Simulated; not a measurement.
# Ge4Ce4Ti4, PBE: a self-consistent calculation at fixed positions

Program: an electronic-structure code (development build), plane waves with its own PAW datasets. The cell is a known structure type with other elements put in, at an estimated volume. It was generated, and needn't be a real material.

## Input

Lengths are in Å, energies in eV and positions fractional. Keys for the starting density, mixing and convergence are left out.

```yaml
crystal:
  lattice:
    - [4.1487016, 4.1487016, 0.0]
    - [4.1487016, -4.1487016, 0.0]
    - [0.0, 0.0, 7.84256874]
  atoms:
    - { symbol: Ge, position: [0.25, 0.0, 0.2427] }
    - { symbol: Ge, position: [0.75, 0.5, 0.2427] }
    - { symbol: Ge, position: [0.25, 0.5, 0.7573] }
    - { symbol: Ge, position: [0.75, 0.0, 0.7573] }
    - { symbol: Ce, position: [0.25, 0.0, 0.6526] }
    - { symbol: Ce, position: [0.75, 0.5, 0.6526] }
    - { symbol: Ce, position: [0.25, 0.5, 0.3474] }
    - { symbol: Ce, position: [0.75, 0.0, 0.3474] }
    - { symbol: Ti, position: [0.0, 0.75, 0.0] }
    - { symbol: Ti, position: [0.5, 0.25, 0.0] }
    - { symbol: Ti, position: [0.0, 0.25, 0.0] }
    - { symbol: Ti, position: [0.5, 0.75, 0.0] }
kpoints:
  mp_grid: { grid: [3, 3, 3], shift: [0.0, 0.0, 0.5] }
magnetization:
  spin_polarized: true
scf:
  occupations: { method: fermi_dirac, width: 0.0413 }
hamiltonian:
  pseudopotentials: { kind: paw }
  xc: pbe
basis:
  ecutwfc: 420
```

## Result

- Free energy: -53487.7685 eV per cell, -4457.3140 eV per atom (its zero depends on the PAW datasets)
- Energy extrapolated to zero smearing: -53487.6957 eV per cell
- Valence electrons: 152
- k-points at the start of the run: 6
- Spin: collinear
- Total spin moment of the cell: about 2.5 μB

Electrons near each atom are the smooth valence density's integral over a sphere (radii in Å: Ge 1.40, Ce 1.40, Ti 1.40). The spheres may overlap, only waves up to 11 Å⁻¹ are summed, and the values aren't ionic charges. The spin moments are the program's own, from other spheres that don't overlap.

| Atom | Electrons | Spin moment, μB |
|---|---|---|
| Ge 1 | 13.13 | -0.01 |
| Ge 2 | 13.13 | -0.01 |
| Ge 3 | 13.13 | -0.01 |
| Ge 4 | 13.13 | -0.01 |
| Ce 5 | 9.37 | 0.62 |
| Ce 6 | 9.37 | 0.62 |
| Ce 7 | 9.37 | 0.62 |
| Ce 8 | 9.37 | 0.62 |
| Ti 9 | 10.78 | -0.19 |
| Ti 10 | 10.78 | -0.19 |
| Ti 11 | 10.78 | -0.19 |
| Ti 12 | 10.78 | -0.19 |

Long-wave Fourier components of the smooth valence density, as its integral over the cell times exp(-iG·r), in electrons:

| h k l | d, Å | Re | Im |
|---|---|---|---|
| 0 0 1 | 7.843 | 23.0 | 0.00 |
| 0 0 2 | 3.921 | -18.5 | 0.00 |
| 1 1 1 | 3.667 | -23.1 | 0.00 |
| 1 1 -1 | 3.667 | 23.1 | 0.00 |
| 1 -1 1 | 3.667 | -23.1 | 0.00 |
| 1 -1 -1 | 3.667 | 23.1 | 0.00 |
| 0 2 0 | 2.934 | 27.4 | 0.00 |
| 2 0 0 | 2.934 | -27.4 | 0.00 |
| 1 1 2 | 2.850 | -18.8 | 0.00 |
| 1 1 -2 | 2.850 | 18.8 | 0.00 |
| 1 -1 2 | 2.850 | -18.8 | 0.00 |
| 1 -1 -2 | 2.850 | 18.8 | 0.00 |
| 0 2 1 | 2.748 | -34.0 | 0.00 |
| 0 2 -1 | 2.748 | -34.0 | 0.00 |

This state isn't known to be the ground state. An open f shell has many self-consistent states, and a run often ends in a higher one.
